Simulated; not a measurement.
# Th2Se6Mn2, PBE: a self-consistent calculation at fixed positions

Program: an electronic-structure code (development build), plane waves with its own PAW datasets. The cell matches entry 1532577 of the Crystallography Open Database, at 0.975 times its volume per atom.

## Input

Lengths are in Å, energies in eV and positions fractional. Keys for the starting density, mixing and convergence are left out.

```yaml
crystal:
  lattice:
    - [3.996093, 0.0, 0.0]
    - [1.998047, -6.343045, 0.0]
    - [0.0, 0.0, -9.209238]
  atoms:
    - { symbol: Th, position: [0.74907, 0.50186, 0.75] }
    - { symbol: Th, position: [0.25093, 0.49814, 0.25] }
    - { symbol: Se, position: [0.08274, 0.83452, 0.75] }
    - { symbol: Se, position: [0.91726, 0.16548, 0.25] }
    - { symbol: Mn, position: [0.0, 0.0, 0.0] }
    - { symbol: Mn, position: [0.0, 0.0, 0.5] }
    - { symbol: Se, position: [0.35502, 0.28996, 0.94136] }
    - { symbol: Se, position: [0.64498, 0.71004, 0.44136] }
    - { symbol: Se, position: [0.64498, 0.71004, 0.05864] }
    - { symbol: Se, position: [0.35502, 0.28996, 0.55864] }
kpoints:
  mp_grid: { grid: [5, 3, 2], shift: [0.5, 0.0, 0.5] }
magnetization:
  spin_polarized: false
scf:
  occupations: { method: fermi_dirac }
  lower_state_search: "off"
hamiltonian:
  pseudopotentials: { kind: paw }
  xc: pbe
basis:
  ecutwfc: 420
```

## Result

- Free energy: -67087.7910 eV per cell, -6708.7791 eV per atom (its zero depends on the PAW datasets)
- Energy extrapolated to zero smearing: -67087.5572 eV per cell
- Valence electrons: 150
- k-points at the start of the run: 8
- Spin: not polarised

Electrons near each atom are the smooth valence density's integral over a sphere (radii in Å: Th 1.40, Se 1.40, Mn 1.40). The spheres may overlap, only waves up to 11 Å⁻¹ are summed, and the values aren't ionic charges.

| Atom | Electrons |
|---|---|
| Th 1 | 8.53 |
| Th 2 | 8.53 |
| Se 3 | 15.16 |
| Se 4 | 15.16 |
| Mn 5 | 14.14 |
| Mn 6 | 14.14 |
| Se 7 | 15.07 |
| Se 8 | 15.07 |
| Se 9 | 15.07 |
| Se 10 | 15.07 |

Long-wave Fourier components of the smooth valence density, as its integral over the cell times exp(-iG·r), in electrons:

| h k l | d, Å | Re | Im |
|---|---|---|---|
| 0 1 0 | 6.343 | 9.65 | 0.00 |
| 0 1 1 | 5.224 | -4.81 | 0.00 |
| 0 1 -1 | 5.224 | 4.81 | 0.00 |
| 0 0 2 | 4.605 | 23.9 | 0.00 |
| 1 0 0 | 3.812 | 14.4 | 0.00 |
| 1 1 0 | 3.812 | 14.4 | 0.00 |
| 0 1 2 | 3.726 | 12.6 | 0.00 |
| 0 1 -2 | 3.726 | 12.6 | 0.00 |
| 1 0 1 | 3.522 | 15.5 | 0.00 |
| 1 0 -1 | 3.522 | -15.5 | 0.00 |
| 1 1 1 | 3.522 | -15.5 | 0.00 |
| 1 1 -1 | 3.522 | 15.5 | 0.00 |
| 0 2 0 | 3.171 | -20.6 | 0.00 |
| 0 2 1 | 2.999 | -26.4 | 0.00 |

This state isn't known to be the ground state.
